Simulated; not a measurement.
# ErCl4, a composed functional: a self-consistent calculation at fixed positions

Program: an electronic-structure code (development build), plane waves with its own PAW datasets. The system is an isolated atom, molecule or cluster in a periodic box.

## Input

Lengths are in Å, energies in eV and positions fractional. Keys for the starting density, mixing and convergence are left out.

```yaml
crystal:
  lattice:
    - [15.299085, 0.0, 0.0]
    - [0.0, 15.550327, 0.0]
    - [0.0, 0.0, 15.446234]
  atoms:
    - { symbol: Er, position: [0.542388182, 0.499468715, 0.479333611] }
    - { symbol: Cl, position: [0.536948717, 0.357225887, 0.359633256] }
    - { symbol: Cl, position: [0.636907746, 0.642774113, 0.408307585] }
    - { symbol: Cl, position: [0.622999655, 0.44843392, 0.640366744] }
    - { symbol: Cl, position: [0.363092254, 0.557301445, 0.519410565] }
kpoints:
  mp_grid: { grid: [1, 1, 1], shift: [0.0, 0.0, 0.0] }
magnetization:
  spin_polarized: false
scf:
  occupations: { method: fermi_dirac, width: 0.0165 }
  lower_state_search: standard
hamiltonian:
  pseudopotentials: { kind: paw }
  xc: { exchange: r2scan, correlation: pbesol }
total_charge: 1
basis:
  ecutwfc: 500
```

## Result

- Free energy: -16449.1880 eV per cell, -3289.8376 eV per atom (its zero depends on the PAW datasets)
- Energy extrapolated to zero smearing: -16449.1657 eV per cell
- Valence electrons: 49
- k-points at the start of the run: 1
- Spin: not polarised

Electrons near each atom are the smooth valence density's integral over a sphere (radii in Å: Er 1.40, Cl 1.28). The spheres may overlap, only waves up to 11 Å⁻¹ are summed, and the values aren't ionic charges.

| Atom | Electrons |
|---|---|
| Er 1 | 19.51 |
| Cl 2 | 5.97 |
| Cl 3 | 5.97 |
| Cl 4 | 5.96 |
| Cl 5 | 5.95 |

Long-wave Fourier components of the smooth valence density, as its integral over the cell times exp(-iG·r), in electrons:

| h k l | d, Å | Re | Im |
|---|---|---|---|
| 0 1 0 | 15.550 | -42.0 | 0.16 |
| 0 0 1 | 15.446 | -41.6 | -5.55 |
| 1 0 0 | 15.299 | -40.3 | 11.8 |
| 0 1 1 | 10.959 | 36.6 | 0.54 |
| 0 1 -1 | 10.959 | 36.3 | -4.44 |
| 1 1 0 | 10.906 | 35.4 | -7.43 |
| 1 -1 0 | 10.906 | 34.4 | -10.8 |
| 1 0 1 | 10.870 | 36.1 | -2.78 |
| 1 0 -1 | 10.870 | 32.8 | -14.1 |
| 1 1 1 | 8.909 | -30.0 | 6.06 |
| 1 1 -1 | 8.909 | -31.4 | 7.28 |
| 1 -1 1 | 8.909 | -31.7 | 0.86 |
| 1 -1 -1 | 8.909 | -29.0 | 12.0 |
| 0 2 0 | 7.775 | 26.7 | -0.22 |

This state isn't known to be the ground state.
